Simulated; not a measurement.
# RuSr2H6, PBE: a self-consistent calculation at fixed positions

Program: an electronic-structure code (development build), plane waves with its own PAW datasets. The cell matches entry 1541263 of the Crystallography Open Database, at 0.992 times its volume per atom.

## Input

Lengths are in Å, energies in eV and positions fractional. Keys for the starting density, mixing and convergence are left out.

```yaml
crystal:
  lattice:
    - [0.0, 3.789563, 3.789563]
    - [3.789563, 0.0, 3.789563]
    - [3.789563, 3.789563, 0.0]
  atoms:
    - { symbol: Ru, position: [0.0, 0.0, 0.0] }
    - { symbol: Sr, position: [0.25, 0.25, 0.25] }
    - { symbol: Sr, position: [0.75, 0.75, 0.75] }
    - { symbol: H, position: [0.777, 0.223, 0.223] }
    - { symbol: H, position: [0.223, 0.777, 0.223] }
    - { symbol: H, position: [0.223, 0.777, 0.777] }
    - { symbol: H, position: [0.777, 0.223, 0.777] }
    - { symbol: H, position: [0.223, 0.223, 0.777] }
    - { symbol: H, position: [0.777, 0.777, 0.223] }
kpoints:
  mp_grid: { grid: [4, 4, 4], shift: [0.0, 0.0, 0.0] }
magnetization:
  spin_polarized: false
scf:
  occupations: { method: fermi_dirac }
  lower_state_search: "off"
hamiltonian:
  pseudopotentials: { kind: paw }
  xc: pbe
basis:
  ecutwfc: 420
```

## Result

- Free energy: -13067.6072 eV per cell, -1451.9564 eV per atom (its zero depends on the PAW datasets)
- Energy extrapolated to zero smearing: -13067.6071 eV per cell
- Valence electrons: 42
- k-points at the start of the run: 8
- Spin: not polarised

Electrons near each atom are the smooth valence density's integral over a sphere (radii in Å: Ru 1.40, Sr 1.40, H 0.66). The spheres may overlap, only waves up to 11 Å⁻¹ are summed, and the values aren't ionic charges.

| Atom | Electrons |
|---|---|
| Ru 1 | 15.76 |
| Sr 2 | 8.04 |
| Sr 3 | 8.04 |
| H 4 | 0.70 |
| H 5 | 0.70 |
| H 6 | 0.70 |
| H 7 | 0.70 |
| H 8 | 0.70 |
| H 9 | 0.70 |

Long-wave Fourier components of the smooth valence density, as its integral over the cell times exp(-iG·r), in electrons:

| h k l | d, Å | Re | Im |
|---|---|---|---|
| 0 0 1 | 4.376 | 13.5 | 0.00 |
| 0 1 0 | 4.376 | 13.5 | 0.00 |
| 1 0 0 | 4.376 | 13.5 | 0.00 |
| 1 1 1 | 4.376 | 13.5 | 0.00 |
| 0 1 1 | 3.790 | 1.58 | 0.00 |
| 1 0 1 | 3.790 | 1.58 | 0.00 |
| 1 1 0 | 3.790 | 1.58 | 0.00 |
| 1 2 1 | 2.680 | 15.4 | 0.00 |
| 2 1 1 | 2.680 | 15.4 | 0.00 |
| 0 1 -1 | 2.680 | 15.4 | 0.00 |
| 1 0 -1 | 2.680 | 15.4 | 0.00 |
| 1 1 2 | 2.680 | 15.4 | 0.00 |
| 1 -1 0 | 2.680 | 15.4 | 0.00 |
| 0 1 2 | 2.285 | 6.73 | 0.00 |

This state isn't known to be the ground state.
